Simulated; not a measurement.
# Gd2Fe2As2S2, PBE +U: a self-consistent calculation at fixed positions

Program: an electronic-structure code (development build), plane waves with its own PAW datasets. The cell is a known structure type with other elements put in, at an estimated volume. It was generated, and needn't be a real material.

## Input

Lengths are in Å, energies in eV and positions fractional. Keys for the starting density, mixing and convergence are left out.

```yaml
crystal:
  lattice:
    - [4.248, 0.0, 0.0]
    - [0.0, 4.248, 0.0]
    - [0.0, 0.0, 9.201562]
  atoms:
    - { symbol: Gd, position: [0.25, 0.25, 0.14154], spin: 7.0 }
    - { symbol: Gd, position: [0.75, 0.75, 0.85846], spin: 7.0 }
    - { symbol: Fe, position: [0.75, 0.25, 0.5], spin: -4.0 }
    - { symbol: Fe, position: [0.25, 0.75, 0.5], spin: -4.0 }
    - { symbol: As, position: [0.25, 0.25, 0.6512], spin: 0.0 }
    - { symbol: As, position: [0.75, 0.75, 0.3488], spin: 0.0 }
    - { symbol: S, position: [0.75, 0.25, 0.0], spin: 0.0 }
    - { symbol: S, position: [0.25, 0.75, 0.0], spin: 0.0 }
kpoints:
  mp_grid: { grid: [4, 4, 2], shift: [0.0, 0.0, 0.0] }
magnetization:
  spin_polarized: true
scf:
  occupations: { method: fermi_dirac }
hamiltonian:
  pseudopotentials: { kind: paw }
  xc: pbe
  hubbard:
    projectors: all-electron-ortho-atomic
    sites:
      - { species: Fe, l: d, u_eff: 1.98 }
      - { species: Gd, l: f, u_eff: 6.34 }
    double_counting: amf
basis:
  ecutwfc: 420
```

## Result

- Free energy: -39158.1295 eV per cell, -4894.7662 eV per atom (its zero depends on the PAW datasets)
- Energy extrapolated to zero smearing: -39158.0805 eV per cell
- Valence electrons: 110
- k-points at the start of the run: 20 (the crystal's symmetry wasn't imposed)
- Spin: collinear
- Total spin moment of the cell: about -3.1 μB

Electrons near each atom are the smooth valence density's integral over a sphere (radii in Å: Gd 1.40, Fe 1.40, As 1.40, S 1.32). The spheres may overlap, only waves up to 11 Å⁻¹ are summed, and the values aren't ionic charges. The spin moments are the program's own, from other spheres that don't overlap.

| Atom | Electrons | Spin moment, μB |
|---|---|---|
| Gd 1 | 15.96 | 0.94 |
| Gd 2 | 15.96 | 0.94 |
| Fe 3 | 15.38 | -2.40 |
| Fe 4 | 15.35 | -2.49 |
| As 5 | 14.10 | 0.07 |
| As 6 | 14.10 | 0.07 |
| S 7 | 5.80 | 0.01 |
| S 8 | 5.79 | 0.01 |

Long-wave Fourier components of the smooth valence density, as its integral over the cell times exp(-iG·r), in electrons:

| h k l | d, Å | Re | Im |
|---|---|---|---|
| 0 0 1 | 9.202 | -15.2 | 0.00 |
| 0 0 2 | 4.601 | 22.3 | 0.00 |
| 0 1 1 | 3.857 | -0.44 | 0.01 |
| 0 1 -1 | 3.857 | 0.46 | 0.01 |
| 1 0 1 | 3.857 | -0.46 | -0.01 |
| 1 0 -1 | 3.857 | 0.44 | -0.01 |
| 0 1 2 | 3.121 | -40.6 | -0.01 |
| 0 1 -2 | 3.121 | 40.6 | -0.02 |
| 1 0 2 | 3.121 | -40.6 | 0.02 |
| 1 0 -2 | 3.121 | 40.6 | 0.01 |
| 0 0 3 | 3.067 | -16.7 | 0.00 |
| 1 1 0 | 3.004 | -12.6 | 0.02 |
| 1 -1 0 | 3.004 | 12.6 | 0.00 |
| 1 1 1 | 2.856 | -18.4 | -0.01 |

A later search on this cell and these settings reached a lower state, so the state above isn't the ground state.
